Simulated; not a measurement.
# Si2ThPd2, r2SCAN: a self-consistent calculation at fixed positions

Program: an electronic-structure code (development build), plane waves with its own PAW datasets. The cell is a known structure type with other elements put in, then strained and with its atoms displaced. It was generated, and needn't be a real material.

## Input

Lengths are in Å, energies in eV and positions fractional. Keys for the starting density, mixing and convergence are left out.

```yaml
crystal:
  lattice:
    - [0.057778, 4.159528, 0.018089]
    - [4.22248, 0.057778, 0.006503]
    - [2.132634, 2.087804, -4.726742]
  atoms:
    - { symbol: Si, position: [0.3718, 0.358626, 0.268293] }
    - { symbol: Si, position: [0.634027, 0.642565, 0.727082] }
    - { symbol: Th, position: [0.027113, 0.006997, 0.978577] }
    - { symbol: Pd, position: [0.737779, 0.238917, 0.509726] }
    - { symbol: Pd, position: [0.271228, 0.7418, 0.500406] }
kpoints:
  mp_grid: { grid: [5, 5, 4], shift: [0.5, 0.0, 0.5] }
magnetization:
  spin_polarized: false
scf:
  occupations: { method: fermi_dirac }
  lower_state_search: "off"
hamiltonian:
  pseudopotentials: { kind: paw }
  xc: r2scan
basis:
  ecutwfc: 500
```

## Result

- Free energy: -28498.1029 eV per cell, -5699.6206 eV per atom (its zero depends on the PAW datasets)
- Energy extrapolated to zero smearing: -28498.0652 eV per cell
- Valence electrons: 56
- k-points at the start of the run: 50
- Spin: not polarised

Electrons near each atom are the smooth valence density's integral over a sphere (radii in Å: Si 1.40, Th 1.40, Pd 1.40). The spheres may overlap, only waves up to 11 Å⁻¹ are summed, and the values aren't ionic charges.

| Atom | Electrons |
|---|---|
| Si 1 | 3.89 |
| Si 2 | 4.04 |
| Th 3 | 8.54 |
| Pd 4 | 17.89 |
| Pd 5 | 17.89 |

Long-wave Fourier components of the smooth valence density, as its integral over the cell times exp(-iG·r), in electrons:

| h k l | d, Å | Re | Im |
|---|---|---|---|
| 0 0 1 | 4.739 | -23.2 | 1.95 |
| 0 1 0 | 3.860 | 3.65 | -0.23 |
| 0 1 1 | 3.852 | 3.68 | 0.52 |
| 1 0 0 | 3.820 | 0.20 | -0.86 |
| 1 0 1 | 3.796 | 5.36 | -0.32 |
| 1 1 1 | 3.004 | -17.4 | -0.33 |
| 1 -1 0 | 2.922 | -17.2 | 1.57 |
| 1 1 0 | 2.547 | 22.2 | 0.12 |
| 0 1 -1 | 2.533 | 2.65 | -0.53 |
| 1 1 2 | 2.528 | 22.2 | -0.48 |
| 1 0 -1 | 2.526 | 5.93 | -0.75 |
| 0 1 2 | 2.526 | 2.31 | 0.57 |
| 1 0 2 | 2.505 | 2.37 | 0.34 |
| 1 -1 -1 | 2.492 | 21.6 | -1.71 |

This state isn't known to be the ground state.
